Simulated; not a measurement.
# TbSiPd3, r2SCAN: a self-consistent calculation at fixed positions

Program: an electronic-structure code (development build), plane waves with its own PAW datasets. The cell is a known structure type with other elements put in, at an estimated volume. It was generated, and needn't be a real material.

## Input

Lengths are in Å, energies in eV and positions fractional. Keys for the starting density, mixing and convergence are left out.

```yaml
crystal:
  lattice:
    - [4.280295, 0.0, 0.0]
    - [0.0, 4.280295, 0.0]
    - [0.0, 0.0, 4.280295]
  atoms:
    - { symbol: Tb, position: [0.0, 0.0, 0.0] }
    - { symbol: Si, position: [0.5, 0.5, 0.5] }
    - { symbol: Pd, position: [0.0, 0.5, 0.5] }
    - { symbol: Pd, position: [0.5, 0.0, 0.5] }
    - { symbol: Pd, position: [0.5, 0.5, 0.0] }
kpoints:
  mp_grid: { grid: [4, 4, 4], shift: [0.0, 0.0, 0.0] }
magnetization:
  spin_polarized: false
scf:
  occupations: { method: fermi_dirac, width: 0.0225 }
  lower_state_search: standard
hamiltonian:
  pseudopotentials: { kind: paw }
  xc: r2scan
basis:
  ecutwfc: 500
```

## Result

- Free energy: -31549.0383 eV per cell, -6309.8077 eV per atom (its zero depends on the PAW datasets)
- Energy extrapolated to zero smearing: -31549.0349 eV per cell
- Valence electrons: 77
- k-points at the start of the run: 36 (the crystal's symmetry wasn't imposed)
- Spin: not polarised

Electrons near each atom are the smooth valence density's integral over a sphere (radii in Å: Tb 1.40, Si 1.40, Pd 1.40). The spheres may overlap, only waves up to 11 Å⁻¹ are summed, and the values aren't ionic charges.

| Atom | Electrons |
|---|---|
| Tb 1 | 16.80 |
| Si 2 | 5.67 |
| Pd 3 | 17.84 |
| Pd 4 | 17.84 |
| Pd 5 | 17.84 |

Long-wave Fourier components of the smooth valence density, as its integral over the cell times exp(-iG·r), in electrons:

| h k l | d, Å | Re | Im |
|---|---|---|---|
| 0 0 1 | 4.280 | -2.20 | 0.00 |
| 0 1 0 | 4.280 | -2.20 | 0.00 |
| 1 0 0 | 4.280 | -2.20 | 0.00 |
| 0 1 1 | 3.027 | 0.99 | 0.00 |
| 0 1 -1 | 3.027 | 0.99 | 0.00 |
| 1 0 1 | 3.027 | 0.99 | 0.00 |
| 1 0 -1 | 3.027 | 0.99 | 0.00 |
| 1 1 0 | 3.027 | 0.99 | 0.00 |
| 1 -1 0 | 3.027 | 0.99 | 0.00 |
| 1 1 1 | 2.471 | 38.4 | 0.00 |
| 1 1 -1 | 2.471 | 38.4 | 0.00 |
| 1 -1 1 | 2.471 | 38.4 | 0.00 |
| 1 -1 -1 | 2.471 | 38.4 | 0.00 |
| 0 0 2 | 2.140 | 33.0 | 0.00 |

This state isn't known to be the ground state.
